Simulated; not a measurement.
# EuRh3Si, r2SCAN: a self-consistent calculation at fixed positions

Program: an electronic-structure code (development build), plane waves with its own PAW datasets. The cell is a known structure type with other elements put in, at an estimated volume. It was generated, and needn't be a real material.

## Input

Lengths are in Å, energies in eV and positions fractional. Keys for the starting density, mixing and convergence are left out.

```yaml
crystal:
  lattice:
    - [4.294602, 0.0, 0.0]
    - [0.0, 4.294602, 0.0]
    - [0.0, 0.0, 4.294602]
  atoms:
    - { symbol: Eu, position: [0.0, 0.0, 0.0] }
    - { symbol: Rh, position: [0.0, 0.5, 0.5] }
    - { symbol: Rh, position: [0.5, 0.0, 0.5] }
    - { symbol: Rh, position: [0.5, 0.5, 0.0] }
    - { symbol: Si, position: [0.5, 0.5, 0.5] }
kpoints:
  mp_grid: { grid: [4, 4, 4], shift: [0.0, 0.0, 0.0] }
magnetization:
  spin_polarized: false
scf:
  occupations: { method: fermi_dirac }
  lower_state_search: standard
hamiltonian:
  pseudopotentials: { kind: paw }
  xc: r2scan
basis:
  ecutwfc: 500
```

## Result

- Free energy: -28660.2752 eV per cell, -5732.0550 eV per atom (its zero depends on the PAW datasets)
- Energy extrapolated to zero smearing: -28660.2387 eV per cell
- Valence electrons: 72
- k-points at the start of the run: 36 (the crystal's symmetry wasn't imposed)
- Spin: not polarised

Electrons near each atom are the smooth valence density's integral over a sphere (radii in Å: Eu 1.40, Rh 1.40, Si 1.40). The spheres may overlap, only waves up to 11 Å⁻¹ are summed, and the values aren't ionic charges.

| Atom | Electrons |
|---|---|
| Eu 1 | 14.74 |
| Rh 2 | 16.69 |
| Rh 3 | 16.69 |
| Rh 4 | 16.69 |
| Si 5 | 5.72 |

Long-wave Fourier components of the smooth valence density, as its integral over the cell times exp(-iG·r), in electrons:

| h k l | d, Å | Re | Im |
|---|---|---|---|
| 0 0 1 | 4.295 | -3.25 | 0.00 |
| 0 1 0 | 4.295 | -3.25 | 0.00 |
| 1 0 0 | 4.295 | -3.25 | 0.00 |
| 0 1 1 | 3.037 | -0.11 | 0.00 |
| 0 1 -1 | 3.037 | -0.11 | 0.00 |
| 1 0 1 | 3.037 | -0.11 | 0.00 |
| 1 0 -1 | 3.037 | -0.11 | 0.00 |
| 1 1 0 | 3.037 | -0.11 | 0.00 |
| 1 -1 0 | 3.037 | -0.11 | 0.00 |
| 1 1 1 | 2.479 | 34.0 | 0.00 |
| 1 1 -1 | 2.479 | 34.0 | 0.00 |
| 1 -1 1 | 2.479 | 34.0 | 0.00 |
| 1 -1 -1 | 2.479 | 34.0 | 0.00 |
| 0 0 2 | 2.147 | 28.9 | 0.00 |

This state isn't known to be the ground state.
